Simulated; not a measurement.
# Ga2Mo6, LDA with spin-orbit coupling: a self-consistent calculation at fixed positions

Program: an electronic-structure code (development build), plane waves with its own PAW datasets. The cell matches entry 4003974 of the Crystallography Open Database, at 0.971 times its volume per atom.

## Input

Lengths are in Å, energies in eV and positions fractional. Keys for the starting density, mixing and convergence are left out.

```yaml
crystal:
  lattice:
    - [4.891292, 0.0, 0.0]
    - [0.0, 4.891292, 0.0]
    - [0.0, 0.0, 4.891292]
  atoms:
    - { symbol: Ga, position: [0.0, 0.0, 0.0] }
    - { symbol: Ga, position: [0.5, 0.5, 0.5] }
    - { symbol: Mo, position: [0.25, 0.0, 0.5] }
    - { symbol: Mo, position: [0.5, 0.75, 0.0] }
    - { symbol: Mo, position: [0.75, 0.0, 0.5] }
    - { symbol: Mo, position: [0.5, 0.25, 0.0] }
    - { symbol: Mo, position: [0.0, 0.5, 0.75] }
    - { symbol: Mo, position: [0.0, 0.5, 0.25] }
kpoints:
  mp_grid: { grid: [4, 4, 4], shift: [0.5, 0.5, 0.5] }
magnetization:
  noncollinear: true
  spin_orbit: true
scf:
  occupations: { method: fermi_dirac, width: 0.0696 }
hamiltonian:
  pseudopotentials: { kind: paw_fr }
  xc: lda
basis:
  ecutwfc: 420
```

## Result

- Free energy: -36479.8936 eV per cell, -4559.9867 eV per atom (its zero depends on the PAW datasets)
- Energy extrapolated to zero smearing: -36479.8816 eV per cell
- Valence electrons: 110
- k-points at the start of the run: 4
- Spin: spinor wavefunctions, with every site's spin moment under 0.01 μB

Electrons near each atom are the smooth valence density's integral over a sphere (radii in Å: Ga 1.40, Mo 1.40). The spheres may overlap, only waves up to 11 Å⁻¹ are summed, and the values aren't ionic charges.

| Atom | Electrons |
|---|---|
| Ga 1 | 12.62 |
| Ga 2 | 12.62 |
| Mo 3 | 13.03 |
| Mo 4 | 13.03 |
| Mo 5 | 13.03 |
| Mo 6 | 13.03 |
| Mo 7 | 13.03 |
| Mo 8 | 13.03 |

Long-wave Fourier components of the smooth valence density, as its integral over the cell times exp(-iG·r), in electrons:

| h k l | d, Å | Re | Im |
|---|---|---|---|
| 0 1 1 | 3.459 | 1.90 | 0.00 |
| 0 1 -1 | 3.459 | 1.90 | 0.00 |
| 1 0 1 | 3.459 | 1.90 | 0.00 |
| 1 0 -1 | 3.459 | 1.90 | 0.00 |
| 1 1 0 | 3.459 | 1.90 | 0.00 |
| 1 -1 0 | 3.459 | 1.90 | 0.00 |
| 0 0 2 | 2.446 | 28.1 | 0.00 |
| 0 2 0 | 2.446 | 28.1 | 0.00 |
| 2 0 0 | 2.446 | 28.1 | 0.00 |
| 0 1 2 | 2.188 | 20.1 | 0.00 |
| 0 1 -2 | 2.188 | 20.1 | 0.00 |
| 0 2 1 | 2.188 | -20.1 | 0.00 |
| 0 2 -1 | 2.188 | -20.1 | 0.00 |
| 1 0 2 | 2.188 | -20.1 | 0.00 |

This state isn't known to be the ground state.
